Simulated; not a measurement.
# CdN2BrIn, PBEsol: a self-consistent calculation at fixed positions

Program: an electronic-structure code (development build), plane waves with its own PAW datasets. The cell is a crystal's, with a point defect. It was generated, and needn't be a real material.

## Input

Lengths are in Å, energies in eV and positions fractional. Keys for the starting density, mixing and convergence are left out.

```yaml
crystal:
  lattice:
    - [4.425872, 4.34791, -0.074358]
    - [4.3225, -4.244537, 0.017674]
    - [0.027381, 0.044455, -4.114175]
  atoms:
    - { symbol: Cd, position: [0.025809, 0.980889, 0.955724] }
    - { symbol: "N", position: [0.243936, 0.757516, 0.989773] }
    - { symbol: "N", position: [0.723245, 0.24158, 0.005041] }
    - { symbol: Br, position: [0.223116, 0.227435, 0.512769] }
    - { symbol: In, position: [0.747887, 0.80084, 0.525046] }
kpoints:
  mp_grid: { grid: [3, 3, 5], shift: [0.0, 0.5, 0.0] }
magnetization:
  spin_polarized: false
scf:
  occupations: { method: fermi_dirac }
  lower_state_search: "off"
hamiltonian:
  pseudopotentials: { kind: paw }
  xc: pbesol
basis:
  ecutwfc: 420
```

## Result

- Free energy: -17191.7182 eV per cell, -3438.3436 eV per atom (its zero depends on the PAW datasets)
- Energy extrapolated to zero smearing: -17191.5188 eV per cell
- Valence electrons: 50
- k-points at the start of the run: 23
- Spin: not polarised

Electrons near each atom are the smooth valence density's integral over a sphere (radii in Å: Cd 1.40, N 1.02, Br 1.40, In 1.40). The spheres may overlap, only waves up to 11 Å⁻¹ are summed, and the values aren't ionic charges.

| Atom | Electrons |
|---|---|
| Cd 1 | 19.05 |
| N 2 | 4.38 |
| N 3 | 4.14 |
| Br 4 | 5.91 |
| In 5 | 11.20 |

Long-wave Fourier components of the smooth valence density, as its integral over the cell times exp(-iG·r), in electrons:

| h k l | d, Å | Re | Im |
|---|---|---|---|
| 1 0 0 | 6.202 | 17.8 | 2.38 |
| 0 1 0 | 6.057 | 22.3 | 6.89 |
| 1 1 0 | 4.373 | 10.9 | 1.76 |
| 1 -1 0 | 4.295 | 20.8 | -2.03 |
| 0 0 1 | 4.113 | 9.76 | 6.29 |
| 1 0 1 | 3.467 | 12.8 | -3.05 |
| 0 1 -1 | 3.413 | 12.8 | -6.97 |
| 0 1 1 | 3.393 | 9.28 | 1.80 |
| 1 0 -1 | 3.390 | 12.7 | -11.0 |
| 2 0 0 | 3.101 | -3.97 | -6.76 |
| 0 2 0 | 3.029 | -2.20 | 6.96 |
| 1 1 1 | 3.015 | 29.0 | 1.31 |
| 1 -1 1 | 3.003 | -3.21 | -1.89 |
| 1 1 -1 | 2.977 | 29.0 | -3.59 |

This state isn't known to be the ground state.
